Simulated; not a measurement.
# Fe2KGe2, PBE: a self-consistent calculation at fixed positions

Program: an electronic-structure code (development build), plane waves with its own PAW datasets. The cell is a known structure type with other elements put in, at an estimated volume. It was generated, and needn't be a real material.

## Input

Lengths are in Å, energies in eV and positions fractional. Keys for the starting density, mixing and convergence are left out.

```yaml
crystal:
  lattice:
    - [0.0, 3.869471, 0.0]
    - [3.869471, 0.0, 0.0]
    - [1.934735, 1.934735, -6.268744]
  atoms:
    - { symbol: Fe, position: [0.75, 0.25, 0.5] }
    - { symbol: Fe, position: [0.25, 0.75, 0.5] }
    - { symbol: K, position: [0.0, 0.0, 0.0] }
    - { symbol: Ge, position: [0.3456, 0.3456, 0.3088] }
    - { symbol: Ge, position: [0.6544, 0.6544, 0.6912] }
kpoints:
  mp_grid: { grid: [5, 5, 3], shift: [0.5, 0.5, 0.0] }
magnetization:
  spin_polarized: false
scf:
  occupations: { method: gaussian, width: 0.1206 }
  lower_state_search: "off"
hamiltonian:
  pseudopotentials: { kind: paw }
  xc: pbe
basis:
  ecutwfc: 420
```

## Result

- Free energy: -19087.8518 eV per cell, -3817.5704 eV per atom (its zero depends on the PAW datasets)
- Energy extrapolated to zero smearing: -19087.8337 eV per cell
- Valence electrons: 69
- k-points at the start of the run: 24
- Spin: not polarised

Electrons near each atom are the smooth valence density's integral over a sphere (radii in Å: Fe 1.40, K 1.40, Ge 1.40). The spheres may overlap, only waves up to 11 Å⁻¹ are summed, and the values aren't ionic charges.

| Atom | Electrons |
|---|---|
| Fe 1 | 16.10 |
| Fe 2 | 16.10 |
| K 3 | 7.86 |
| Ge 4 | 13.47 |
| Ge 5 | 13.47 |

Long-wave Fourier components of the smooth valence density, as its integral over the cell times exp(-iG·r), in electrons:

| h k l | d, Å | Re | Im |
|---|---|---|---|
| 0 0 1 | 6.269 | -31.0 | 0.00 |
| 0 1 0 | 3.697 | -6.20 | 0.00 |
| 1 0 0 | 3.697 | -6.20 | 0.00 |
| 0 1 1 | 3.697 | -6.20 | 0.00 |
| 1 0 1 | 3.697 | -6.20 | 0.00 |
| 0 0 2 | 3.134 | 14.0 | 0.00 |
| 0 1 2 | 2.839 | 23.0 | 0.00 |
| 0 1 -1 | 2.839 | 23.0 | 0.00 |
| 1 0 2 | 2.839 | 23.0 | 0.00 |
| 1 0 -1 | 2.839 | 23.0 | 0.00 |
| 1 1 1 | 2.736 | 1.31 | 0.00 |
| 1 -1 0 | 2.736 | 1.31 | 0.00 |
| 1 1 2 | 2.508 | 18.3 | 0.00 |
| 1 1 0 | 2.508 | 18.3 | 0.00 |

This state isn't known to be the ground state.
